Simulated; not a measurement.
# Cs2InNaF6, a composed functional: a self-consistent calculation at fixed positions

Program: an electronic-structure code (development build), plane waves with its own PAW datasets. The cell is strained, with displaced atoms. It was generated, and needn't be a real material.

## Input

Lengths are in Å, energies in eV and positions fractional. Keys for the starting density, mixing and convergence are left out.

```yaml
crystal:
  lattice:
    - [-0.044797, 4.424955, 4.451499]
    - [4.587604, -0.058841, 4.465543]
    - [4.551332, 4.402727, -0.022569]
  atoms:
    - { symbol: Cs, position: [0.250491, 0.241778, 0.271854] }
    - { symbol: Cs, position: [0.758941, 0.752929, 0.742726] }
    - { symbol: In, position: [0.022374, 0.998132, 0.998485] }
    - { symbol: Na, position: [0.516908, 0.506114, 0.482349] }
    - { symbol: F, position: [0.772106, 0.227376, 0.230974] }
    - { symbol: F, position: [0.224177, 0.76274, 0.246999] }
    - { symbol: F, position: [0.219649, 0.785138, 0.775103] }
    - { symbol: F, position: [0.768897, 0.242049, 0.758615] }
    - { symbol: F, position: [0.241065, 0.209335, 0.780558] }
    - { symbol: F, position: [0.770401, 0.758741, 0.230908] }
kpoints:
  mp_grid: { grid: [4, 4, 4], shift: [0.5, 0.5, 0.5] }
magnetization:
  spin_polarized: false
scf:
  occupations: { method: fermi_dirac }
  lower_state_search: "off"
hamiltonian:
  pseudopotentials: { kind: paw }
  xc:
    exchange: { pbe: { weight: 1.0, kappa: 1.062, mu: 0.1629 } }
    correlation: pbesol
total_charge: 2
basis:
  ecutwfc: 420
```

## Result

- Free energy: -23145.5816 eV per cell, -2314.5582 eV per atom (its zero depends on the PAW datasets)
- Energy extrapolated to zero smearing: -23145.2983 eV per cell
- Valence electrons: 80
- k-points at the start of the run: 32
- Spin: not polarised

Electrons near each atom are the smooth valence density's integral over a sphere (radii in Å: Cs 1.40, In 1.40, Na 1.40, F 0.96). The spheres may overlap, only waves up to 11 Å⁻¹ are summed, and the values aren't ionic charges.

| Atom | Electrons |
|---|---|
| Cs 1 | 6.61 |
| Cs 2 | 6.61 |
| In 3 | 11.77 |
| Na 4 | 8.23 |
| F 5 | 6.55 |
| F 6 | 6.60 |
| F 7 | 6.58 |
| F 8 | 6.52 |
| F 9 | 6.63 |
| F 10 | 6.53 |

Long-wave Fourier components of the smooth valence density, as its integral over the cell times exp(-iG·r), in electrons:

| h k l | d, Å | Re | Im |
|---|---|---|---|
| 0 1 0 | 5.239 | 8.04 | 0.53 |
| 1 0 0 | 5.216 | 7.82 | -0.59 |
| 0 0 1 | 5.183 | 5.63 | -0.83 |
| 1 1 1 | 5.148 | 7.30 | -1.04 |
| 0 1 1 | 4.591 | 19.8 | 2.18 |
| 1 1 0 | 4.470 | 19.4 | -3.06 |
| 1 0 1 | 4.443 | 19.2 | -1.30 |
| 1 -1 0 | 3.222 | 11.0 | -4.63 |
| 1 0 -1 | 3.206 | 10.7 | -2.60 |
| 1 2 1 | 3.200 | 11.2 | -2.56 |
| 1 1 2 | 3.164 | 10.5 | -0.23 |
| 0 1 -1 | 3.164 | 10.6 | -2.30 |
| 2 1 1 | 3.138 | 10.1 | -3.64 |
| 0 2 1 | 2.768 | -1.77 | 0.71 |

This state isn't known to be the ground state.
